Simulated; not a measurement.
# Lu2Si2O7, r2SCAN with spin-orbit coupling: a self-consistent calculation at fixed positions

Program: an electronic-structure code (development build), plane waves with its own PAW datasets. The cell is strained, with displaced atoms. It was generated, and needn't be a real material.

## Input

Lengths are in Å, energies in eV and positions fractional. Keys for the starting density, mixing and convergence are left out.

```yaml
crystal:
  lattice:
    - [3.266057, 4.27855, -0.000826]
    - [3.278172, -4.287822, 0.012248]
    - [0.939425, 0.005477, -4.423105]
  atoms:
    - { symbol: Lu, position: [0.304967, 0.686791, 0.012954] }
    - { symbol: Lu, position: [0.692994, 0.314907, 0.99684] }
    - { symbol: Si, position: [0.214009, 0.222982, 0.580482] }
    - { symbol: Si, position: [0.784798, 0.778262, 0.405097] }
    - { symbol: O, position: [0.003328, 0.992806, 0.501584] }
    - { symbol: O, position: [0.383846, 0.383649, 0.291592] }
    - { symbol: O, position: [0.60937, 0.612031, 0.718573] }
    - { symbol: O, position: [0.391325, 0.08633, 0.776906] }
    - { symbol: O, position: [0.911699, 0.613919, 0.236246] }
    - { symbol: O, position: [0.610258, 0.900268, 0.225869] }
    - { symbol: O, position: [0.082472, 0.39819, 0.783323] }
kpoints:
  mp_grid: { grid: [4, 4, 4], shift: [0.0, 0.0, 0.0] }
magnetization:
  noncollinear: true
  spin_orbit: true
scf:
  occupations: { method: gaussian, width: 0.0646 }
hamiltonian:
  pseudopotentials: { kind: paw_fr }
  xc: r2scan
basis:
  ecutwfc: 500
```

## Result

- Free energy: -34713.8633 eV per cell, -3155.8058 eV per atom (its zero depends on the PAW datasets)
- Energy extrapolated to zero smearing: -34713.8633 eV per cell
- Valence electrons: 100
- k-points at the start of the run: 36
- Spin: spinor wavefunctions, with every site's spin moment under 0.01 μB

Electrons near each atom are the smooth valence density's integral over a sphere (radii in Å: Lu 1.40, Si 1.40, O 0.95). The spheres may overlap, only waves up to 11 Å⁻¹ are summed, and the values aren't ionic charges.

| Atom | Electrons |
|---|---|
| Lu 1 | 23.34 |
| Lu 2 | 23.30 |
| Si 3 | 8.18 |
| Si 4 | 8.88 |
| O 5 | 6.12 |
| O 6 | 6.07 |
| O 7 | 6.00 |
| O 8 | 5.94 |
| O 9 | 6.07 |
| O 10 | 6.01 |
| O 11 | 5.97 |

Long-wave Fourier components of the smooth valence density, as the integral over the cell of the density times exp(-iG·r), in electrons:

| h k l | d, Å | Re | Im |
|---|---|---|---|
| 0 1 0 | 5.137 | -18.2 | 0.98 |
| 1 0 0 | 5.121 | -15.7 | -0.16 |
| 0 0 1 | 4.425 | 33.0 | -1.38 |
| 1 -1 0 | 4.283 | -16.5 | -0.67 |
| 1 0 1 | 3.663 | -12.2 | 0.24 |
| 0 1 1 | 3.662 | -9.86 | 0.13 |
| 1 1 0 | 3.202 | 20.7 | 0.05 |
| 0 1 -1 | 3.111 | -24.6 | -0.60 |
| 1 0 -1 | 3.102 | -19.5 | -0.17 |
| 1 -1 1 | 3.082 | -33.6 | 0.35 |
| 1 -1 -1 | 3.073 | -36.0 | 0.46 |
| 1 1 1 | 2.892 | 38.7 | -0.94 |
| 1 -2 0 | 2.611 | 26.7 | -0.34 |
| 2 -1 0 | 2.605 | 24.7 | 0.20 |

This state isn't known to be the ground state.
